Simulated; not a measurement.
# Ir3Zr, r2SCAN with spin-orbit coupling: a self-consistent calculation at fixed positions

Program: an electronic-structure code (development build), plane waves with its own PAW datasets. The cell is a known structure type with other elements put in, then strained and with its atoms displaced. It was generated, and needn't be a real material.

## Input

Lengths are in Å, energies in eV and positions fractional. Keys for the starting density, mixing and convergence are left out.

```yaml
crystal:
  lattice:
    - [3.781936, 0.02596, 0.026568]
    - [0.02596, 3.733985, 0.012795]
    - [0.026568, 0.012795, 3.674062]
  atoms:
    - { symbol: Ir, position: [0.989315, 0.48731, 0.491286] }
    - { symbol: Ir, position: [0.499712, 0.988974, 0.515207] }
    - { symbol: Ir, position: [0.508679, 0.481577, 0.985151] }
    - { symbol: Zr, position: [0.014557, 0.997053, 0.987759] }
kpoints:
  mp_grid: { grid: [5, 5, 5], shift: [0.5, 0.5, 0.0] }
magnetization:
  noncollinear: true
  spin_orbit: true
scf:
  occupations: { method: fermi_dirac }
hamiltonian:
  pseudopotentials: { kind: paw_fr }
  xc: r2scan
basis:
  ecutwfc: 500
```

## Result

- Free energy: -39962.6478 eV per cell, -9990.6620 eV per atom (its zero depends on the PAW datasets)
- Energy extrapolated to zero smearing: -39962.6129 eV per cell
- Valence electrons: 63
- k-points at the start of the run: 63
- Spin: spinor wavefunctions, with every site's spin moment under 0.01 μB

Electrons near each atom are the smooth valence density's integral over a sphere (radii in Å: Ir 1.40, Zr 1.40). The spheres may overlap, only waves up to 11 Å⁻¹ are summed, and the values aren't ionic charges.

| Atom | Electrons |
|---|---|
| Ir 1 | 16.74 |
| Ir 2 | 16.76 |
| Ir 3 | 16.76 |
| Zr 4 | 11.05 |

Long-wave Fourier components of the smooth valence density, as the integral over the cell of the density times exp(-iG·r), in electrons:

| h k l | d, Å | Re | Im |
|---|---|---|---|
| 1 0 0 | 3.781 | -4.47 | 0.74 |
| 0 1 0 | 3.734 | -4.33 | -1.37 |
| 0 0 1 | 3.674 | -4.39 | 2.16 |
| 1 1 0 | 2.675 | -3.58 | -1.77 |
| 1 0 1 | 2.654 | -3.61 | -2.30 |
| 1 -1 0 | 2.639 | -3.76 | -1.34 |
| 0 1 1 | 2.627 | -3.51 | 0.08 |
| 1 0 -1 | 2.616 | -3.61 | 1.16 |
| 0 1 -1 | 2.610 | -3.48 | -1.70 |
| 1 1 1 | 2.178 | 23.2 | 2.19 |
| 1 -1 1 | 2.148 | 22.8 | -1.39 |
| 1 1 -1 | 2.147 | 22.7 | 0.92 |
| 1 -1 -1 | 2.138 | 22.4 | -2.57 |
| 2 0 0 | 1.891 | 17.9 | -0.34 |

This state isn't known to be the ground state.
